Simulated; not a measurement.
# Rh6Ta2, PBE: a self-consistent calculation at fixed positions

Program: an electronic-structure code (development build), plane waves with its own PAW datasets. The cell is a known structure type with other elements put in, at an estimated volume. It was generated, and needn't be a real material.

## Input

Lengths are in Å, energies in eV and positions fractional. Keys for the starting density, mixing and convergence are left out.

```yaml
crystal:
  lattice:
    - [5.397285, 0.0, 0.0]
    - [0.0, 4.444135, 0.0]
    - [0.0, 0.0, 4.750157]
  atoms:
    - { symbol: Rh, position: [0.0, 0.5, 0.345] }
    - { symbol: Rh, position: [0.5, 0.0, 0.655] }
    - { symbol: Rh, position: [0.25, 0.0, 0.155] }
    - { symbol: Rh, position: [0.75, 0.0, 0.155] }
    - { symbol: Rh, position: [0.75, 0.5, 0.845] }
    - { symbol: Rh, position: [0.25, 0.5, 0.845] }
    - { symbol: Ta, position: [0.0, 0.0, 0.655] }
    - { symbol: Ta, position: [0.5, 0.5, 0.345] }
kpoints:
  mp_grid: { grid: [4, 4, 4], shift: [0.0, 0.5, 0.0] }
magnetization:
  spin_polarized: false
scf:
  occupations: { method: fermi_dirac }
  lower_state_search: "off"
hamiltonian:
  pseudopotentials: { kind: paw }
  xc: pbe
basis:
  ecutwfc: 420
```

## Result

- Free energy: -58285.7025 eV per cell, -7285.7128 eV per atom (its zero depends on the PAW datasets)
- Energy extrapolated to zero smearing: -58285.5768 eV per cell
- Valence electrons: 128
- k-points at the start of the run: 18
- Spin: not polarised

Electrons near each atom are the smooth valence density's integral over a sphere (radii in Å: Rh 1.40, Ta 1.40). The spheres may overlap, only waves up to 11 Å⁻¹ are summed, and the values aren't ionic charges.

| Atom | Electrons |
|---|---|
| Rh 1 | 16.57 |
| Rh 2 | 16.57 |
| Rh 3 | 16.56 |
| Rh 4 | 16.56 |
| Rh 5 | 16.56 |
| Rh 6 | 16.56 |
| Ta 7 | 11.40 |
| Ta 8 | 11.40 |

Long-wave Fourier components of the smooth valence density, as the integral over the cell of the density times exp(-iG·r), in electrons:

| h k l | d, Å | Re | Im |
|---|---|---|---|
| 0 0 1 | 4.750 | 4.89 | 0.00 |
| 1 0 1 | 3.566 | 0.00 | -7.08 |
| 1 0 -1 | 3.566 | 0.00 | 7.08 |
| 1 1 0 | 3.431 | -8.55 | 0.00 |
| 1 -1 0 | 3.431 | -8.55 | 0.00 |
| 0 1 1 | 3.245 | 0.00 | -7.08 |
| 0 1 -1 | 3.245 | 0.00 | 7.08 |
| 1 1 1 | 2.781 | 4.61 | 0.00 |
| 1 1 -1 | 2.781 | 4.61 | 0.00 |
| 1 -1 1 | 2.781 | 4.61 | 0.00 |
| 1 -1 -1 | 2.781 | 4.61 | 0.00 |
| 2 0 0 | 2.699 | -7.92 | 0.00 |
| 0 0 2 | 2.375 | -22.0 | 0.00 |
| 2 0 1 | 2.346 | -33.2 | 0.00 |

This state isn't known to be the ground state.
